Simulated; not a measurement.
# Co6Mo2, PBE: a self-consistent calculation at fixed positions

Program: an electronic-structure code (development build), plane waves with its own PAW datasets. The cell is a known structure type with other elements put in, then strained and with its atoms displaced. It was generated, and needn't be a real material.

## Input

Lengths are in Å, energies in eV and positions fractional. Keys for the starting density, mixing and convergence are left out.

```yaml
crystal:
  lattice:
    - [2.618524, 4.556479, 0.019923]
    - [-2.608674, 4.550792, 0.07512]
    - [-0.044111, 0.043853, 4.039703]
  atoms:
    - { symbol: Co, position: [0.8769, 0.839474, 0.244435] }
    - { symbol: Co, position: [0.163293, 0.650922, 0.78641] }
    - { symbol: Co, position: [0.335388, 0.80972, 0.218177] }
    - { symbol: Co, position: [0.132788, 0.179086, 0.728743] }
    - { symbol: Co, position: [0.879497, 0.278121, 0.303117] }
    - { symbol: Co, position: [0.650251, 0.183096, 0.781195] }
    - { symbol: Mo, position: [0.357067, 0.312826, 0.272322] }
    - { symbol: Mo, position: [0.625049, 0.677688, 0.738973] }
kpoints:
  mp_grid: { grid: [4, 4, 5], shift: [0.0, 0.5, 0.5] }
magnetization:
  spin_polarized: false
scf:
  occupations: { method: fermi_dirac }
  lower_state_search: "off"
hamiltonian:
  pseudopotentials: { kind: paw }
  xc: pbe
basis:
  ecutwfc: 420
```

## Result

- Free energy: -40667.5831 eV per cell, -5083.4479 eV per atom (its zero depends on the PAW datasets)
- Energy extrapolated to zero smearing: -40667.4078 eV per cell
- Valence electrons: 130
- k-points at the start of the run: 40
- Spin: not polarised

Electrons near each atom are the smooth valence density's integral over a sphere (radii in Å: Co 1.39, Mo 1.40). The spheres may overlap, only waves up to 11 Å⁻¹ are summed, and the values aren't ionic charges.

| Atom | Electrons |
|---|---|
| Co 1 | 17.06 |
| Co 2 | 17.20 |
| Co 3 | 17.25 |
| Co 4 | 17.27 |
| Co 5 | 17.30 |
| Co 6 | 17.21 |
| Mo 7 | 12.92 |
| Mo 8 | 12.77 |

Long-wave Fourier components of the smooth valence density, as its integral over the cell times exp(-iG·r), in electrons:

| h k l | d, Å | Re | Im |
|---|---|---|---|
| 1 1 0 | 4.553 | 13.1 | 2.41 |
| 1 0 0 | 4.538 | 8.58 | -4.64 |
| 0 1 0 | 4.528 | 5.73 | -3.38 |
| 0 0 1 | 4.038 | 0.71 | 0.37 |
| 0 1 1 | 3.058 | 10.2 | 2.62 |
| 1 1 1 | 3.054 | -0.94 | 3.85 |
| 1 0 -1 | 3.029 | -8.76 | 1.11 |
| 1 0 1 | 3.005 | 0.74 | -7.99 |
| 1 1 -1 | 2.990 | 6.83 | 11.8 |
| 0 1 -1 | 2.971 | -8.05 | 15.2 |
| 2 1 0 | 2.628 | -8.64 | 0.57 |
| 1 2 0 | 2.622 | -8.86 | -0.16 |
| 1 -1 0 | 2.613 | -8.94 | 8.31 |
| 2 2 0 | 2.276 | -43.8 | -1.30 |

This state isn't known to be the ground state.
